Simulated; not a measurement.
# CdNa4P2, a composed functional: a self-consistent calculation at fixed positions

Program: an electronic-structure code (development build), plane waves with its own PAW datasets. The cell is strained, with displaced atoms. It was generated, and needn't be a real material.

## Input

Lengths are in Å, energies in eV and positions fractional. Keys for the starting density, mixing and convergence are left out.

```yaml
crystal:
  lattice:
    - [2.877621, 4.809955, 0.05205]
    - [-2.814848, 4.773714, -0.045299]
    - [-2.681642, 1.585325, 9.160469]
  atoms:
    - { symbol: Cd, position: [0.975721, 0.998903, 0.017934] }
    - { symbol: Na, position: [0.416042, 0.212793, 0.187635] }
    - { symbol: Na, position: [0.605189, 0.791792, 0.810699] }
    - { symbol: P, position: [0.089132, 0.821279, 0.256174] }
    - { symbol: P, position: [0.926019, 0.186041, 0.733261] }
    - { symbol: Na, position: [0.20851, 0.578416, 0.626486] }
    - { symbol: Na, position: [0.789347, 0.40773, 0.365818] }
kpoints:
  mp_grid: { grid: [3, 3, 1], shift: [0, 0, 0] }
magnetization:
  spin_polarized: false
scf:
  occupations: { method: fermi_dirac }
hamiltonian:
  pseudopotentials: { kind: paw }
  xc: { exchange: pbe, correlation: pbe, exx: { coeff: 0.132 } }
basis:
  ecutwfc: 420
```

## Result

The hybrid ran on the mesh above. Its free energy and density were then corrected to a 4×4×2 mesh, by adding the change that a PBE run showed between the two meshes.

- Free energy: -15715.4281 eV per cell, -2245.0612 eV per atom (its zero depends on the PAW datasets)
- Valence electrons: 66
- k-points at the start of the run: 5
- Spin: not polarised

Electrons near each atom are the smooth valence density's integral over a sphere (radii in Å: Cd 1.40, Na 1.40, P 1.39). The spheres may overlap, only waves up to 11 Å⁻¹ are summed, and the values aren't ionic charges.

| Atom | Electrons |
|---|---|
| Cd 1 | 18.90 |
| Na 2 | 8.15 |
| Na 3 | 8.15 |
| P 4 | 4.47 |
| P 5 | 4.17 |
| Na 6 | 8.13 |
| Na 7 | 8.12 |

Long-wave Fourier components of the smooth valence density, as its integral over the cell times exp(-iG·r), in electrons:

| h k l | d, Å | Re | Im |
|---|---|---|---|
| 0 0 1 | 9.204 | 13.0 | -2.31 |
| 1 0 0 | 4.869 | 14.3 | 3.14 |
| 0 1 1 | 4.768 | 13.9 | -1.40 |
| 1 1 0 | 4.720 | 15.1 | 3.40 |
| 0 1 0 | 4.630 | 10.2 | -0.55 |
| 0 0 2 | 4.602 | -2.91 | -4.35 |
| 1 0 -1 | 4.592 | 8.72 | 4.11 |
| 1 1 1 | 4.528 | 11.7 | -0.77 |
| 1 0 1 | 4.064 | 8.13 | 1.60 |
| 1 1 -1 | 3.934 | 5.70 | 5.90 |
| 0 1 2 | 3.925 | 7.92 | -2.72 |
| 0 1 -1 | 3.703 | 37.9 | 2.10 |
| 1 1 2 | 3.621 | 37.9 | -0.69 |
| 1 0 -2 | 3.620 | 36.5 | 4.44 |

This state isn't known to be the ground state.
